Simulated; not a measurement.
# CoMnO2, PBE +U: a self-consistent calculation at fixed positions

Program: an electronic-structure code (development build), plane waves with its own PAW datasets. The cell is a known structure type with other elements put in, at an estimated volume. It was generated, and needn't be a real material.

## Input

Lengths are in Å, energies in eV and positions fractional. Keys for the starting density, mixing and convergence are left out.

```yaml
crystal:
  lattice:
    - [0.0, 2.83646921, 0.0]
    - [2.71943002, -1.41823461, 0.0]
    - [1.46220821, 0.0, -5.61348504]
  atoms:
    - { symbol: Co, position: [0.5, 0.0, 0.5], spin: 3.0 }
    - { symbol: Mn, position: [0.0, 0.0, 0.0], spin: -4.5 }
    - { symbol: O, position: [0.416, 0.832, 0.857] }
    - { symbol: O, position: [0.584, 0.168, 0.143] }
kpoints:
  mp_grid: { grid: [7, 7, 3], shift: [0.0, 0.0, 0.0] }
magnetization:
  spin_polarized: true
scf:
  occupations: { method: fermi_dirac }
hamiltonian:
  pseudopotentials: { kind: paw }
  xc: pbe
  hubbard:
    projectors: all-electron-ortho-atomic
    sites:
      - { species: Co, l: d, u_eff: 4.42 }
      - { species: Mn, l: d, u_eff: 5.42 }
basis:
  ecutwfc: 420
```

## Result

- Free energy: -10153.2590 eV per cell, -2538.3148 eV per atom (its zero depends on the PAW datasets)
- Energy extrapolated to zero smearing: -10153.2583 eV per cell
- Valence electrons: 44
- k-points at the start of the run: 74 (the crystal's symmetry wasn't imposed)
- Spin: collinear
- Total spin moment of the cell: about -2.0 μB

Electrons near each atom are the smooth valence density's integral over a sphere (radii in Å: Co 1.39, Mn 1.40, O 0.95). The spheres may overlap, only waves up to 11 Å⁻¹ are summed, and the values aren't ionic charges. The spin moments are the program's own, from other spheres that don't overlap.

| Atom | Electrons | Spin moment, μB |
|---|---|---|
| Co 1 | 16.34 | 1.81 |
| Mn 2 | 16.60 | -3.08 |
| O 3 | 5.93 | -0.04 |
| O 4 | 5.93 | -0.04 |

Long-wave Fourier components of the smooth valence density, as its integral over the cell times exp(-iG·r), in electrons:

| h k l | d, Å | Re | Im |
|---|---|---|---|
| 0 0 1 | 5.614 | 4.69 | 0.00 |
| 0 0 2 | 2.807 | 20.1 | 0.00 |
| 0 1 1 | 2.654 | -5.32 | 0.00 |
| 0 1 0 | 2.632 | 25.1 | 0.00 |
| 1 -1 0 | 2.497 | -8.99 | 0.00 |
| 1 0 0 | 2.497 | -8.99 | 0.00 |
| 1 -1 -1 | 2.390 | 18.7 | 0.00 |
| 1 0 1 | 2.390 | 18.7 | 0.00 |
| 0 1 2 | 2.219 | 12.0 | 0.00 |
| 1 -1 1 | 2.186 | 12.1 | 0.00 |
| 1 0 -1 | 2.186 | 12.1 | 0.00 |
| 0 1 -1 | 2.181 | 4.53 | 0.00 |
| 1 -1 -2 | 1.987 | 2.08 | 0.00 |
| 1 0 2 | 1.987 | 2.07 | 0.00 |

This state isn't known to be the ground state.
